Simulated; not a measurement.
# O2Cu2Sr, PBE: a self-consistent calculation at fixed positions

Program: an electronic-structure code (development build), plane waves with its own PAW datasets. The cell is a known structure type with other elements put in, then strained and with its atoms displaced. It was generated, and needn't be a real material.

## Input

Lengths are in Å, energies in eV and positions fractional. Keys for the starting density, mixing and convergence are left out.

```yaml
crystal:
  lattice:
    - [0.0135, 3.672076, -0.017908]
    - [3.765561, 0.0135, 0.109217]
    - [1.756384, 1.86462, -4.718311]
  atoms:
    - { symbol: O, position: [0.365746, 0.402085, 0.211204] }
    - { symbol: O, position: [0.633126, 0.623924, 0.775897] }
    - { symbol: Cu, position: [0.795174, 0.333042, 0.4779] }
    - { symbol: Cu, position: [0.202932, 0.748967, 0.50107] }
    - { symbol: Sr, position: [0.033984, 0.023639, 0.985779] }
kpoints:
  mp_grid: { grid: [5, 5, 4], shift: [0.0, 0.5, 0.5] }
magnetization:
  spin_polarized: false
scf:
  occupations: { method: fermi_dirac, width: 0.0397 }
  lower_state_search: "off"
hamiltonian:
  pseudopotentials: { kind: paw }
  xc: pbe
basis:
  ecutwfc: 420
```

## Result

- Free energy: -17927.7400 eV per cell, -3585.5480 eV per atom (its zero depends on the PAW datasets)
- Energy extrapolated to zero smearing: -17927.7397 eV per cell
- Valence electrons: 60
- k-points at the start of the run: 50
- Spin: not polarised

Electrons near each atom are the smooth valence density's integral over a sphere (radii in Å: O 0.95, Cu 1.40, Sr 1.40). The spheres may overlap, only waves up to 11 Å⁻¹ are summed, and the values aren't ionic charges.

| Atom | Electrons |
|---|---|
| O 1 | 5.51 |
| O 2 | 5.53 |
| Cu 3 | 18.77 |
| Cu 4 | 18.73 |
| Sr 5 | 8.09 |

Long-wave Fourier components of the smooth valence density, as the integral over the cell of the density times exp(-iG·r), in electrons:

| h k l | d, Å | Re | Im |
|---|---|---|---|
| 0 0 1 | 4.758 | -24.6 | -1.52 |
| 0 1 0 | 3.568 | -9.85 | 1.87 |
| 1 0 1 | 3.437 | -9.61 | -1.52 |
| 0 1 1 | 3.432 | 3.57 | -1.13 |
| 1 0 0 | 3.414 | 7.64 | -1.12 |
| 1 1 1 | 2.638 | -12.1 | 3.11 |
| 1 -1 0 | 2.617 | -14.5 | -6.68 |
| 0 1 -1 | 2.496 | 15.4 | -4.10 |
| 1 0 2 | 2.412 | 9.41 | 0.59 |
| 1 0 -1 | 2.389 | -1.68 | -0.59 |
| 0 0 2 | 2.379 | 21.8 | 3.40 |
| 0 1 2 | 2.359 | 3.43 | 0.46 |
| 1 -1 1 | 2.340 | 29.7 | 8.63 |
| 1 1 0 | 2.340 | 24.3 | -6.56 |

This state isn't known to be the ground state.
